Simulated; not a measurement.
# Nd2Co2VC, r2SCAN: a self-consistent calculation at fixed positions

Program: an electronic-structure code (development build), plane waves with its own PAW datasets. The cell is a known structure type with other elements put in, at an estimated volume. It was generated, and needn't be a real material.

## Input

Lengths are in Å, energies in eV and positions fractional. Keys for the starting density, mixing and convergence are left out.

```yaml
crystal:
  lattice:
    - [-2.05139, 3.04614, 4.381028]
    - [4.102779, 0.0, 0.0]
    - [2.05139, 3.04614, -4.381028]
  atoms:
    - { symbol: Nd, position: [0.19023, 0.69023, 0.80977] }
    - { symbol: Nd, position: [0.80977, 0.30977, 0.19023] }
    - { symbol: Co, position: [0.292, 0.0, 0.292] }
    - { symbol: Co, position: [0.708, 0.0, 0.708] }
    - { symbol: V, position: [0.5, 0.5, 0.5] }
    - { symbol: C, position: [0.0, 0.0, 0.0] }
kpoints:
  mp_grid: { grid: [4, 5, 4], shift: [0.0, 0.0, 0.0] }
magnetization:
  spin_polarized: false
scf:
  occupations: { method: gaussian, width: 0.0492 }
  lower_state_search: standard
hamiltonian:
  pseudopotentials: { kind: paw }
  xc: r2scan
basis:
  ecutwfc: 500
```

## Result

- Free energy: -28116.5815 eV per cell, -4686.0969 eV per atom (its zero depends on the PAW datasets)
- Energy extrapolated to zero smearing: -28116.5573 eV per cell
- Valence electrons: 79
- k-points at the start of the run: 27
- Spin: not polarised

Electrons near each atom are the smooth valence density's integral over a sphere (radii in Å: Nd 1.40, Co 1.39, V 1.40, C 1.06). The spheres may overlap, only waves up to 11 Å⁻¹ are summed, and the values aren't ionic charges.

| Atom | Electrons |
|---|---|
| Nd 1 | 11.53 |
| Nd 2 | 11.53 |
| Co 3 | 17.28 |
| Co 4 | 17.28 |
| V 5 | 12.16 |
| C 6 | 3.99 |

Long-wave Fourier components of the smooth valence density, as its integral over the cell times exp(-iG·r), in electrons:

| h k l | d, Å | Re | Im |
|---|---|---|---|
| 0 0 1 | 5.002 | -7.93 | 0.00 |
| 1 0 0 | 5.002 | -7.93 | 0.00 |
| 1 0 -1 | 4.381 | 29.1 | 0.00 |
| 0 1 0 | 3.716 | 15.1 | 0.00 |
| 1 -1 -1 | 3.716 | 15.1 | 0.00 |
| 0 1 1 | 3.403 | -10.4 | 0.00 |
| 1 -1 0 | 3.403 | -10.4 | 0.00 |
| 1 0 1 | 3.046 | 2.22 | 0.00 |
| 0 1 -1 | 2.688 | 11.7 | 0.00 |
| 1 1 0 | 2.688 | 11.7 | 0.00 |
| 1 -1 -2 | 2.688 | 11.7 | 0.00 |
| 2 -1 -1 | 2.688 | 11.7 | 0.00 |
| 1 0 -2 | 2.634 | -21.3 | 0.00 |
| 2 0 -1 | 2.634 | -21.3 | 0.00 |

This state isn't known to be the ground state.
